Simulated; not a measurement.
# Bi2V2O8, a composed functional: a self-consistent calculation at fixed positions

Program: an electronic-structure code (development build), plane waves with its own PAW datasets. The cell matches entry 9011741 of the Crystallography Open Database, at 0.979 times its volume per atom.

## Input

Lengths are in Å, energies in eV and positions fractional. Keys for the starting density, mixing and convergence are left out.

```yaml
crystal:
  lattice:
    - [-3.62541617, 3.62541617, 3.26848419]
    - [3.62541617, -3.62541617, 3.26848419]
    - [3.62541617, 3.62541617, -3.26848419]
  atoms:
    - { symbol: Bi, position: [0.875, 0.125, 0.75] }
    - { symbol: Bi, position: [0.125, 0.875, 0.25] }
    - { symbol: V, position: [0.625, 0.375, 0.25] }
    - { symbol: V, position: [0.375, 0.625, 0.75] }
    - { symbol: O, position: [0.28, 0.208, 0.072] }
    - { symbol: O, position: [0.208, 0.636, 0.928] }
    - { symbol: O, position: [0.636, 0.208, 0.428] }
    - { symbol: O, position: [0.208, 0.28, 0.572] }
    - { symbol: O, position: [0.72, 0.792, 0.928] }
    - { symbol: O, position: [0.792, 0.72, 0.428] }
    - { symbol: O, position: [0.364, 0.792, 0.572] }
    - { symbol: O, position: [0.792, 0.364, 0.072] }
kpoints:
  mp_grid: { grid: [4, 4, 4], shift: [0.5, 0.5, 0.5] }
magnetization:
  spin_polarized: false
scf:
  occupations: { method: fermi_dirac, width: 0.0659 }
  lower_state_search: "off"
hamiltonian:
  pseudopotentials: { kind: paw }
  xc: { exchange: { slater: 0.11, rpw86: 0.89 }, correlation: pbe }
basis:
  ecutwfc: 420
```

## Result

- Free energy: -35269.5570 eV per cell, -2939.1297 eV per atom (its zero depends on the PAW datasets)
- Energy extrapolated to zero smearing: -35269.5570 eV per cell
- Valence electrons: 104
- k-points at the start of the run: 11
- Spin: not polarised

Electrons near each atom are the smooth valence density's integral over a sphere (radii in Å: Bi 1.40, V 1.40, O 0.95). The spheres may overlap, only waves up to 11 Å⁻¹ are summed, and the values aren't ionic charges.

| Atom | Electrons |
|---|---|
| Bi 1 | 12.48 |
| Bi 2 | 12.48 |
| V 3 | 15.11 |
| V 4 | 15.11 |
| O 5 | 5.73 |
| O 6 | 5.73 |
| O 7 | 5.73 |
| O 8 | 5.73 |
| O 9 | 5.73 |
| O 10 | 5.73 |
| O 11 | 5.73 |
| O 12 | 5.73 |

Long-wave Fourier components of the smooth valence density, as its integral over the cell times exp(-iG·r), in electrons:

| h k l | d, Å | Re | Im |
|---|---|---|---|
| 0 1 0 | 4.855 | -2.62 | 0.00 |
| 0 1 -1 | 4.855 | 2.62 | 0.00 |
| 1 0 0 | 4.855 | -2.62 | 0.00 |
| 1 0 -1 | 4.855 | -2.62 | 0.00 |
| 1 -1 1 | 3.625 | -44.2 | 0.00 |
| 1 -1 -1 | 3.625 | 44.2 | 0.00 |
| 0 1 1 | 2.905 | -10.9 | 0.00 |
| 0 1 -2 | 2.905 | 10.9 | 0.00 |
| 1 0 1 | 2.905 | 10.9 | 0.00 |
| 1 0 -2 | 2.905 | 10.9 | 0.00 |
| 1 -2 0 | 2.905 | 10.9 | 0.00 |
| 1 -2 1 | 2.905 | 10.9 | 0.00 |
| 2 -1 0 | 2.905 | 10.9 | 0.00 |
| 2 -1 -1 | 2.905 | -10.9 | 0.00 |

This state isn't known to be the ground state.
